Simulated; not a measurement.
# NCH3, PBE: a self-consistent calculation at fixed positions

Program: an electronic-structure code (development build), plane waves with its own PAW datasets. The system is an isolated atom, molecule or cluster in a periodic box.

## Input

Lengths are in Å, energies in eV and positions fractional. Keys for the starting density, mixing and convergence are left out.

```yaml
crystal:
  lattice:
    - [13.283447, 0.0, 0.0]
    - [0.0, 12.714632, 0.0]
    - [0.0, 0.0, 12.089929]
  atoms:
    - { symbol: "N", position: [0.450810672, 0.522319045, 0.488358858] }
    - { symbol: C, position: [0.539093511, 0.506410325, 0.505435104] }
    - { symbol: H, position: [0.412125171, 0.459283412, 0.452810188] }
    - { symbol: H, position: [0.578258978, 0.430562422, 0.492806532] }
    - { symbol: H, position: [0.587874829, 0.569437578, 0.547189812] }
kpoints:
  mp_grid: { grid: [1, 1, 1], shift: [0.0, 0.0, 0.0] }
magnetization:
  spin_polarized: false
scf:
  occupations: { method: fermi_dirac, width: 0.0714 }
  lower_state_search: "off"
hamiltonian:
  pseudopotentials: { kind: paw }
  xc: pbe
basis:
  ecutwfc: 420
```

## Result

- Free energy: -682.0310 eV per cell, -136.4062 eV per atom (its zero depends on the PAW datasets)
- Energy extrapolated to zero smearing: -682.0310 eV per cell
- Valence electrons: 12
- k-points at the start of the run: 1
- Spin: not polarised

Electrons near each atom are the smooth valence density's integral over a sphere (radii in Å: N 1.02, C 1.06, H 0.66). The spheres may overlap, only waves up to 11 Å⁻¹ are summed, and the values aren't ionic charges.

| Atom | Electrons |
|---|---|
| N 1 | 5.48 |
| C 2 | 4.91 |
| H 3 | 0.92 |
| H 4 | 0.86 |
| H 5 | 0.81 |

Long-wave Fourier components of the smooth valence density, as its integral over the cell times exp(-iG·r), in electrons:

| h k l | d, Å | Re | Im |
|---|---|---|---|
| 1 0 0 | 13.283 | -11.0 | -0.17 |
| 0 1 0 | 12.715 | -11.4 | 0.73 |
| 0 0 1 | 12.090 | -11.5 | -0.24 |
| 1 1 0 | 9.185 | 10.5 | -0.46 |
| 1 -1 0 | 9.185 | 10.3 | 0.90 |
| 1 0 1 | 8.941 | 10.2 | 0.40 |
| 1 0 -1 | 8.941 | 10.9 | -0.06 |
| 0 1 1 | 8.761 | 10.9 | -0.45 |
| 0 1 -1 | 8.761 | 11.1 | -0.94 |
| 1 1 1 | 7.314 | -9.71 | 0.16 |
| 1 1 -1 | 7.314 | -10.6 | 0.72 |
| 1 -1 1 | 7.314 | -9.70 | -1.04 |
| 1 -1 -1 | 7.314 | -10.2 | -0.69 |
| 2 0 0 | 6.642 | 8.23 | 0.36 |

This state isn't known to be the ground state.
